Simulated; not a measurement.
# F8Dy2Cr2, a composed functional: a self-consistent calculation at fixed positions

Program: an electronic-structure code (development build), plane waves with its own PAW datasets. The cell is a known structure type with other elements put in, at an estimated volume. It was generated, and needn't be a real material.

## Input

Lengths are in Å, energies in eV and positions fractional. Keys for the starting density, mixing and convergence are left out.

```yaml
crystal:
  lattice:
    - [-3.72211117, 3.69149498, 3.25250156]
    - [3.72211117, -3.69149498, 3.25250156]
    - [3.72211117, 3.69149498, -3.25250156]
  atoms:
    - { symbol: F, position: [0.785, 0.34, 0.055] }
    - { symbol: F, position: [0.785, 0.73, 0.445] }
    - { symbol: F, position: [0.215, 0.27, 0.555] }
    - { symbol: F, position: [0.215, 0.66, 0.945] }
    - { symbol: Dy, position: [0.125, 0.875, 0.25] }
    - { symbol: Dy, position: [0.875, 0.125, 0.75] }
    - { symbol: F, position: [0.634, 0.188, 0.446] }
    - { symbol: F, position: [0.242, 0.188, 0.054] }
    - { symbol: F, position: [0.366, 0.812, 0.554] }
    - { symbol: F, position: [0.758, 0.812, 0.946] }
    - { symbol: Cr, position: [0.625, 0.375, 0.25] }
    - { symbol: Cr, position: [0.375, 0.625, 0.75] }
kpoints:
  mp_grid: { grid: [4, 4, 4], shift: [0.0, 0.0, 0.0] }
magnetization:
  spin_polarized: false
scf:
  occupations: { method: fermi_dirac }
  lower_state_search: "off"
hamiltonian:
  pseudopotentials: { kind: paw }
  xc: { exchange: { b88: 0.29, slater: 0.71 }, correlation: pbe }
basis:
  ecutwfc: 420
```

## Result

- Free energy: -33793.1718 eV per cell, -2816.0977 eV per atom (its zero depends on the PAW datasets)
- Energy extrapolated to zero smearing: -33792.2032 eV per cell
- Valence electrons: 124
- k-points at the start of the run: 18
- Spin: not polarised

Electrons near each atom are the smooth valence density's integral over a sphere (radii in Å: F 0.96, Dy 1.40, Cr 1.40). The spheres may overlap, only waves up to 11 Å⁻¹ are summed, and the values aren't ionic charges.

| Atom | Electrons |
|---|---|
| F 1 | 6.74 |
| F 2 | 6.74 |
| F 3 | 6.74 |
| F 4 | 6.74 |
| Dy 5 | 17.97 |
| Dy 6 | 17.97 |
| F 7 | 6.72 |
| F 8 | 6.72 |
| F 9 | 6.72 |
| F 10 | 6.72 |
| Cr 11 | 14.60 |
| Cr 12 | 14.60 |

Long-wave Fourier components of the smooth valence density, as its integral over the cell times exp(-iG·r), in electrons:

| h k l | d, Å | Re | Im |
|---|---|---|---|
| 1 0 -1 | 4.898 | 7.74 | 0.00 |
| 0 1 0 | 4.898 | 7.74 | 0.00 |
| 1 0 0 | 4.881 | 4.21 | 0.00 |
| 0 1 -1 | 4.881 | -4.21 | 0.00 |
| 1 -1 -1 | 3.722 | 55.7 | 0.00 |
| 1 -1 1 | 3.692 | -54.9 | 0.00 |
| 1 1 -1 | 3.252 | 4.51 | 0.00 |
| 1 0 -2 | 2.960 | 5.56 | 0.00 |
| 2 -1 -1 | 2.960 | -5.56 | 0.00 |
| 0 1 1 | 2.960 | -5.56 | 0.00 |
| 1 -2 0 | 2.960 | 5.56 | 0.00 |
| 0 1 -2 | 2.948 | 8.74 | 0.00 |
| 1 0 1 | 2.948 | 8.74 | 0.00 |
| 1 -2 1 | 2.948 | 8.74 | 0.00 |

This state isn't known to be the ground state.
